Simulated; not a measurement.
# Ru4Nd2, r2SCAN: a self-consistent calculation at fixed positions

Program: an electronic-structure code (development build), plane waves with its own PAW datasets. The cell is strained, with displaced atoms. It was generated, and needn't be a real material.

## Input

Lengths are in Å, energies in eV and positions fractional. Keys for the starting density, mixing and convergence are left out.

```yaml
crystal:
  lattice:
    - [-0.04467, 3.80787, 3.794723]
    - [3.941389, -0.041672, 3.791725]
    - [4.021602, 3.885085, -0.121886]
  atoms:
    - { symbol: Ru, position: [0.61129, 0.624966, 0.641623] }
    - { symbol: Ru, position: [0.135095, 0.629046, 0.623159] }
    - { symbol: Ru, position: [0.633688, 0.629101, 0.130344] }
    - { symbol: Ru, position: [0.608238, 0.149173, 0.633776] }
    - { symbol: Nd, position: [0.994951, 0.998793, 0.009235] }
    - { symbol: Nd, position: [0.260182, 0.268338, 0.251723] }
kpoints:
  mp_grid: { grid: [4, 4, 4], shift: [0.5, 0.5, 0.5] }
magnetization:
  spin_polarized: false
scf:
  occupations: { method: methfessel_paxton, width: 0.0329 }
  lower_state_search: standard
hamiltonian:
  pseudopotentials: { kind: paw }
  xc: r2scan
basis:
  ecutwfc: 500
```

## Result

- Free energy: -38248.0360 eV per cell, -6374.6727 eV per atom (its zero depends on the PAW datasets)
- Energy extrapolated to zero smearing: -38248.0355 eV per cell
- Valence electrons: 92
- k-points at the start of the run: 32
- Spin: not polarised

Electrons near each atom are the smooth valence density's integral over a sphere (radii in Å: Ru 1.40, Nd 1.40). The spheres may overlap, only waves up to 11 Å⁻¹ are summed, and the values aren't ionic charges.

| Atom | Electrons |
|---|---|
| Ru 1 | 15.10 |
| Ru 2 | 15.08 |
| Ru 3 | 15.06 |
| Ru 4 | 15.08 |
| Nd 5 | 11.55 |
| Nd 6 | 11.56 |

Long-wave Fourier components of the smooth valence density, as its integral over the cell times exp(-iG·r), in electrons:

| h k l | d, Å | Re | Im |
|---|---|---|---|
| 0 0 1 | 4.619 | -7.33 | 8.71 |
| 0 1 0 | 4.497 | -10.4 | 7.61 |
| 1 0 0 | 4.496 | -10.6 | 6.73 |
| 1 1 1 | 4.429 | -8.76 | -6.03 |
| 0 1 1 | 4.002 | 1.82 | 0.48 |
| 1 0 1 | 3.866 | 2.03 | 0.40 |
| 1 1 0 | 3.851 | 1.78 | 1.88 |
| 1 0 -1 | 2.820 | 11.5 | 4.29 |
| 1 1 2 | 2.792 | 11.6 | -1.20 |
| 0 1 -1 | 2.771 | 11.4 | 1.20 |
| 1 -1 0 | 2.769 | 11.7 | -1.00 |
| 1 2 1 | 2.732 | 11.2 | -1.52 |
| 2 1 1 | 2.688 | 10.8 | -2.11 |
| 0 1 2 | 2.431 | 16.5 | 14.9 |

This state isn't known to be the ground state.
